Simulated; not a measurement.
# Zn2NaSb2, r2SCAN: a self-consistent calculation at fixed positions

Program: an electronic-structure code (development build), plane waves with its own PAW datasets. The cell is a crystal's, with a point defect. It was generated, and needn't be a real material.

## Input

Lengths are in Å, energies in eV and positions fractional. Keys for the starting density, mixing and convergence are left out.

```yaml
crystal:
  lattice:
    - [4.327958, 0.019051, 0.07313]
    - [0.019051, 4.291497, -0.004376]
    - [0.123366, -0.007383, 7.204471]
  atoms:
    - { symbol: Zn, position: [0.735399, 0.238671, 0.507421] }
    - { symbol: Zn, position: [0.259615, 0.735547, 0.506401] }
    - { symbol: Na, position: [0.227693, 0.23849, 0.164618] }
    - { symbol: Sb, position: [0.240097, 0.240195, 0.713074] }
    - { symbol: Sb, position: [0.743915, 0.743824, 0.290864] }
kpoints:
  mp_grid: { grid: [4, 4, 3], shift: [0.0, 0.5, 0.5] }
magnetization:
  spin_polarized: false
scf:
  occupations: { method: gaussian, width: 0.0786 }
  lower_state_search: "off"
hamiltonian:
  pseudopotentials: { kind: paw }
  xc: r2scan
basis:
  ecutwfc: 500
```

## Result

- Free energy: -21138.8056 eV per cell, -4227.7611 eV per atom (its zero depends on the PAW datasets)
- Energy extrapolated to zero smearing: -21138.8018 eV per cell
- Valence electrons: 63
- k-points at the start of the run: 24
- Spin: not polarised

Electrons near each atom are the smooth valence density's integral over a sphere (radii in Å: Zn 1.40, Na 1.40, Sb 1.40). The spheres may overlap, only waves up to 11 Å⁻¹ are summed, and the values aren't ionic charges.

| Atom | Electrons |
|---|---|
| Zn 1 | 11.38 |
| Zn 2 | 11.40 |
| Na 3 | 8.25 |
| Sb 4 | 13.23 |
| Sb 5 | 13.28 |

Long-wave Fourier components of the smooth valence density, as its integral over the cell times exp(-iG·r), in electrons:

| h k l | d, Å | Re | Im |
|---|---|---|---|
| 0 0 1 | 7.201 | -24.4 | -6.07 |
| 1 0 0 | 4.326 | -0.16 | -7.37 |
| 0 1 0 | 4.291 | 0.60 | -7.39 |
| 1 0 1 | 3.765 | 16.1 | -3.74 |
| 0 1 -1 | 3.690 | -13.6 | -4.41 |
| 0 1 1 | 3.683 | 14.4 | -3.28 |
| 1 0 -1 | 3.654 | -12.0 | -3.87 |
| 0 0 2 | 3.601 | -3.03 | -7.31 |
| 1 1 0 | 3.060 | -7.62 | -1.59 |
| 1 -1 0 | 3.033 | 7.75 | 1.56 |
| 1 1 1 | 2.840 | -16.3 | 4.26 |
| 1 -1 1 | 2.821 | 15.7 | -7.02 |
| 1 0 2 | 2.815 | -15.3 | 2.10 |
| 1 1 -1 | 2.794 | -14.4 | -7.94 |

This state isn't known to be the ground state.
